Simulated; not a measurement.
# Hg4Se3SCu4Cl4, LDA: a self-consistent calculation at fixed positions

Program: an electronic-structure code (development build), plane waves with its own PAW datasets. The cell is a crystal's, with a point defect. It was generated, and needn't be a real material.

## Input

Lengths are in Å, energies in eV and positions fractional. Keys for the starting density, mixing and convergence are left out.

```yaml
crystal:
  lattice:
    - [6.856262, -0.006897, -0.096899]
    - [-0.012669, 12.425707, -0.223926]
    - [-0.059339, -0.074652, 4.206535]
  atoms:
    - { symbol: Hg, position: [0.101756, 0.261196, 0.996344] }
    - { symbol: Hg, position: [0.894006, 0.746024, 0.996132] }
    - { symbol: Hg, position: [0.61091, 0.240968, 0.988951] }
    - { symbol: Hg, position: [0.396305, 0.759017, 0.014913] }
    - { symbol: Se, position: [0.347258, 0.11461, 0.00783] }
    - { symbol: Se, position: [0.659656, 0.88316, 0.011009] }
    - { symbol: Se, position: [0.835942, 0.388748, 0.007699] }
    - { symbol: S, position: [0.162062, 0.608694, 0.001725] }
    - { symbol: Cu, position: [0.255862, 0.051199, 0.486673] }
    - { symbol: Cu, position: [0.755842, 0.948177, 0.501381] }
    - { symbol: Cu, position: [0.756866, 0.447668, 0.475699] }
    - { symbol: Cu, position: [0.250515, 0.555072, 0.495161] }
    - { symbol: Cl, position: [0.358766, 0.379061, 0.506723] }
    - { symbol: Cl, position: [0.64612, 0.616838, 0.486776] }
    - { symbol: Cl, position: [0.860312, 0.12255, 0.449355] }
    - { symbol: Cl, position: [0.145237, 0.873683, 0.485203] }
kpoints:
  mp_grid: { grid: [3, 2, 4], shift: [0.5, 0.5, 0.0] }
magnetization:
  spin_polarized: false
scf:
  occupations: { method: fermi_dirac, width: 0.0612 }
  lower_state_search: "off"
hamiltonian:
  pseudopotentials: { kind: paw }
  xc: lda
basis:
  ecutwfc: 420
```

## Result

- Free energy: -101512.3654 eV per cell, -6344.5228 eV per atom (its zero depends on the PAW datasets)
- Energy extrapolated to zero smearing: -101512.3654 eV per cell
- Valence electrons: 238
- k-points at the start of the run: 12
- Spin: not polarised

Electrons near each atom are the smooth valence density's integral over a sphere (radii in Å: Hg 1.40, Se 1.40, S 1.32, Cu 1.40, Cl 1.28). The spheres may overlap, only waves up to 11 Å⁻¹ are summed, and the values aren't ionic charges.

| Atom | Electrons |
|---|---|
| Hg 1 | 18.64 |
| Hg 2 | 18.63 |
| Hg 3 | 18.69 |
| Hg 4 | 18.62 |
| Se 5 | 15.28 |
| Se 6 | 15.38 |
| Se 7 | 15.40 |
| S 8 | 5.34 |
| Cu 9 | 18.56 |
| Cu 10 | 18.57 |
| Cu 11 | 18.75 |
| Cu 12 | 18.54 |
| Cl 13 | 6.17 |
| Cl 14 | 6.19 |
| Cl 15 | 6.17 |
| Cl 16 | 6.16 |

Long-wave Fourier components of the smooth valence density, as its integral over the cell times exp(-iG·r), in electrons:

| h k l | d, Å | Re | Im |
|---|---|---|---|
| 0 1 0 | 12.420 | 7.08 | -5.87 |
| 1 0 0 | 6.854 | -4.82 | 9.55 |
| 0 2 0 | 6.210 | -6.46 | 10.6 |
| 1 -1 0 | 6.008 | -8.29 | -2.48 |
| 1 1 0 | 5.994 | -16.5 | -9.16 |
| 1 -2 0 | 4.608 | 56.8 | -6.46 |
| 1 2 0 | 4.596 | -57.8 | 7.74 |
| 0 0 1 | 4.203 | 19.3 | -8.28 |
| 0 3 0 | 4.140 | -6.92 | -7.72 |
| 0 1 -1 | 4.025 | 5.86 | -5.92 |
| 0 1 1 | 3.939 | 7.45 | -6.39 |
| 1 0 -1 | 3.629 | -6.38 | 8.66 |
| 1 -3 0 | 3.548 | 16.2 | 4.20 |
| 0 2 -1 | 3.540 | -99.7 | 13.8 |

This state isn't known to be the ground state.
